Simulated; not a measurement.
# AuBr, PBE: a self-consistent calculation at fixed positions

Program: an electronic-structure code (development build), plane waves with its own PAW datasets. The cell is a known structure type with other elements put in, then strained and with its atoms displaced. It was generated, and needn't be a real material.

## Input

Lengths are in Å, energies in eV and positions fractional. Keys for the starting density, mixing and convergence are left out.

```yaml
crystal:
  lattice:
    - [-0.028505, 2.827741, 2.89832]
    - [2.871678, -0.014676, 2.884491]
    - [2.874013, 2.816248, -0.017012]
  atoms:
    - { symbol: Au, position: [0.973522, 0.986133, 0.99268] }
    - { symbol: Br, position: [0.567549, 0.499994, 0.489661] }
kpoints:
  mp_grid: { grid: [5, 5, 5], shift: [0.0, 0.0, 0.5] }
magnetization:
  spin_polarized: false
scf:
  occupations: { method: fermi_dirac }
  lower_state_search: "off"
hamiltonian:
  pseudopotentials: { kind: paw }
  xc: pbe
basis:
  ecutwfc: 420
```

## Result

- Free energy: -15931.9735 eV per cell, -7965.9868 eV per atom (its zero depends on the PAW datasets)
- Energy extrapolated to zero smearing: -15931.9638 eV per cell
- Valence electrons: 26
- k-points at the start of the run: 63
- Spin: not polarised

Electrons near each atom are the smooth valence density's integral over a sphere (radii in Å: Au 1.40, Br 1.40). The spheres may overlap, only waves up to 11 Å⁻¹ are summed, and the values aren't ionic charges.

| Atom | Electrons |
|---|---|
| Au 1 | 17.71 |
| Br 2 | 6.09 |

Long-wave Fourier components of the smooth valence density, as its integral over the cell times exp(-iG·r), in electrons:

| h k l | d, Å | Re | Im |
|---|---|---|---|
| 1 0 0 | 3.336 | 9.55 | 3.50 |
| 0 0 1 | 3.318 | 9.39 | 0.37 |
| 0 1 0 | 3.316 | 9.35 | 1.10 |
| 1 1 1 | 3.293 | 9.02 | 4.90 |
| 1 1 0 | 2.900 | 13.4 | 1.81 |
| 0 1 1 | 2.887 | 13.8 | 1.67 |
| 1 0 1 | 2.829 | 13.2 | 1.50 |
| 1 0 -1 | 2.057 | 8.19 | 0.50 |
| 1 2 1 | 2.035 | 7.57 | 2.49 |
| 1 -1 0 | 2.030 | 8.05 | 0.25 |
| 0 1 -1 | 2.026 | 8.13 | 0.24 |
| 2 1 1 | 2.024 | 7.07 | 2.72 |
| 1 1 2 | 2.011 | 7.52 | 2.22 |
| 2 1 0 | 1.750 | 4.89 | 2.45 |

This state isn't known to be the ground state.
